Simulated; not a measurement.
# K4Ag2As2, a composed functional: a self-consistent calculation at fixed positions

Program: an electronic-structure code (development build), plane waves with its own PAW datasets. The cell is strained, with displaced atoms. It was generated, and needn't be a real material.

## Input

Lengths are in Å, energies in eV and positions fractional. Keys for the starting density, mixing and convergence are left out.

```yaml
crystal:
  lattice:
    - [5.004406, 3.932567, 0.168007]
    - [5.045874, -3.985031, 0.163538]
    - [-0.199192, -0.003397, -6.042109]
  atoms:
    - { symbol: K, position: [0.700505, 0.947206, 0.734476] }
    - { symbol: K, position: [0.304577, 0.024028, 0.261822] }
    - { symbol: K, position: [0.970728, 0.681544, 0.266883] }
    - { symbol: K, position: [0.024739, 0.347325, 0.754004] }
    - { symbol: Ag, position: [0.461881, 0.503029, 0.996633] }
    - { symbol: Ag, position: [0.512231, 0.49302, 0.468622] }
    - { symbol: As, position: [0.265229, 0.749992, 0.775114] }
    - { symbol: As, position: [0.779685, 0.259153, 0.246451] }
kpoints:
  mp_grid: { grid: [2, 2, 2], shift: [0, 0, 0] }
magnetization:
  spin_polarized: false
scf:
  occupations: { method: fermi_dirac }
hamiltonian:
  pseudopotentials: { kind: paw }
  xc:
    exchange: pbe
    correlation: pbe
    exx: { coeff: 0.108, omega: 0.316 }
basis:
  ecutwfc: 420
```

## Result

The hybrid ran on the mesh above. Its free energy and density were then corrected to a 3×3×3 mesh, by adding the change that a PBE run showed between the two meshes.

- Free energy: -31052.2747 eV per cell, -3881.5343 eV per atom (its zero depends on the PAW datasets)
- Valence electrons: 104
- k-points at the start of the run: 8
- Spin: not polarised

Electrons near each atom are the smooth valence density's integral over a sphere (radii in Å: K 1.40, Ag 1.40, As 1.40). The spheres may overlap, only waves up to 11 Å⁻¹ are summed, and the values aren't ionic charges.

| Atom | Electrons |
|---|---|
| K 1 | 7.84 |
| K 2 | 7.84 |
| K 3 | 7.86 |
| K 4 | 7.85 |
| Ag 5 | 18.25 |
| Ag 6 | 18.12 |
| As 7 | 14.22 |
| As 8 | 14.08 |

Long-wave Fourier components of the smooth valence density, as the integral over the cell of the density times exp(-iG·r), in electrons:

| h k l | d, Å | Re | Im |
|---|---|---|---|
| 0 1 0 | 6.247 | -28.0 | 1.58 |
| 1 0 0 | 6.184 | -22.5 | -2.63 |
| 0 0 1 | 6.032 | 0.89 | -3.12 |
| 1 1 0 | 5.017 | 41.4 | -1.22 |
| 0 1 -1 | 4.428 | 15.5 | -0.37 |
| 1 0 -1 | 4.411 | -14.8 | -6.37 |
| 0 1 1 | 4.256 | -17.6 | 3.78 |
| 1 0 1 | 4.230 | 14.2 | -7.21 |
| 1 1 -1 | 3.989 | 5.65 | 6.72 |
| 1 -1 0 | 3.959 | 0.11 | 4.39 |
| 1 1 1 | 3.738 | 0.04 | -1.13 |
| 1 -1 -1 | 3.312 | 19.1 | 8.01 |
| 1 -1 1 | 3.307 | -22.8 | 3.62 |
| 0 2 0 | 3.124 | 9.29 | 4.44 |

This state isn't known to be the ground state.
